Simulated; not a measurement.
# S2C8Br4Cu2, LDA: a self-consistent calculation at fixed positions

Program: an electronic-structure code (development build), plane waves with its own PAW datasets. The cell is a known structure type with other elements put in, at an estimated volume. It was generated, and needn't be a real material.

## Input

Lengths are in Å, energies in eV and positions fractional. Keys for the starting density, mixing and convergence are left out.

```yaml
crystal:
  lattice:
    - [0.0, 6.92345, 0.0]
    - [7.110243, -3.461725, 0.0]
    - [-2.104874, 3.461725, -8.240488]
  atoms:
    - { symbol: S, position: [0.8752, 0.8673, 0.1169] }
    - { symbol: S, position: [0.1248, 0.1327, 0.8831] }
    - { symbol: C, position: [0.8544, 0.0025, 0.2937] }
    - { symbol: C, position: [0.1456, 0.9975, 0.7063] }
    - { symbol: C, position: [0.7609, 0.6536, 0.1318] }
    - { symbol: C, position: [0.2391, 0.3464, 0.8682] }
    - { symbol: C, position: [0.757, 0.8991, 0.0207] }
    - { symbol: C, position: [0.8786, 0.1009, 0.9793] }
    - { symbol: C, position: [0.243, 0.1009, 0.9793] }
    - { symbol: C, position: [0.1214, 0.8991, 0.0207] }
    - { symbol: Br, position: [0.14941, 0.62488, 0.32606] }
    - { symbol: Br, position: [0.85059, 0.37512, 0.67394] }
    - { symbol: Cu, position: [0.25464, 0.5, 0.5] }
    - { symbol: Cu, position: [0.74536, 0.5, 0.5] }
    - { symbol: Br, position: [0.4556, 0.25361, 0.34241] }
    - { symbol: Br, position: [0.5444, 0.74639, 0.65759] }
kpoints:
  mp_grid: { grid: [3, 3, 3], shift: [0.0, 0.5, 0.0] }
magnetization:
  spin_polarized: false
scf:
  occupations: { method: fermi_dirac, width: 0.0281 }
  lower_state_search: "off"
hamiltonian:
  pseudopotentials: { kind: paw }
  xc: lda
basis:
  ecutwfc: 420
```

## Result

- Free energy: -27529.1229 eV per cell, -1720.5702 eV per atom (its zero depends on the PAW datasets)
- Energy extrapolated to zero smearing: -27529.0891 eV per cell
- Valence electrons: 110
- k-points at the start of the run: 10
- Spin: not polarised

Electrons near each atom are the smooth valence density's integral over a sphere (radii in Å: S 1.32, C 1.06, Br 1.40, Cu 1.40). The spheres may overlap, only waves up to 11 Å⁻¹ are summed, and the values aren't ionic charges.

| Atom | Electrons |
|---|---|
| S 1 | 8.12 |
| S 2 | 8.12 |
| C 3 | 3.62 |
| C 4 | 3.62 |
| C 5 | 3.65 |
| C 6 | 3.65 |
| C 7 | 4.06 |
| C 8 | 4.06 |
| C 9 | 4.06 |
| C 10 | 4.06 |
| Br 11 | 5.91 |
| Br 12 | 5.91 |
| Cu 13 | 18.10 |
| Cu 14 | 18.10 |
| Br 15 | 5.92 |
| Br 16 | 5.92 |

Long-wave Fourier components of the smooth valence density, as the integral over the cell of the density times exp(-iG·r), in electrons:

| h k l | d, Å | Re | Im |
|---|---|---|---|
| 0 0 1 | 8.241 | -23.4 | 0.00 |
| 0 1 0 | 6.889 | -23.1 | 0.00 |
| 0 1 -1 | 6.077 | 42.4 | 0.00 |
| 1 0 0 | 6.016 | 11.3 | 0.00 |
| 1 -1 1 | 6.016 | 11.3 | 0.00 |
| 1 0 1 | 5.591 | 17.3 | 0.00 |
| 1 -1 0 | 5.591 | 17.3 | 0.00 |
| 0 1 1 | 4.740 | 53.2 | 0.00 |
| 1 0 -1 | 4.355 | 6.69 | 0.00 |
| 1 -1 2 | 4.355 | 6.69 | 0.00 |
| 0 0 2 | 4.120 | 30.7 | 0.00 |
| 0 1 -2 | 3.999 | -38.1 | 0.00 |
| 1 1 0 | 3.910 | 1.11 | 0.00 |
| 1 -2 1 | 3.910 | 1.11 | 0.00 |

This state isn't known to be the ground state.
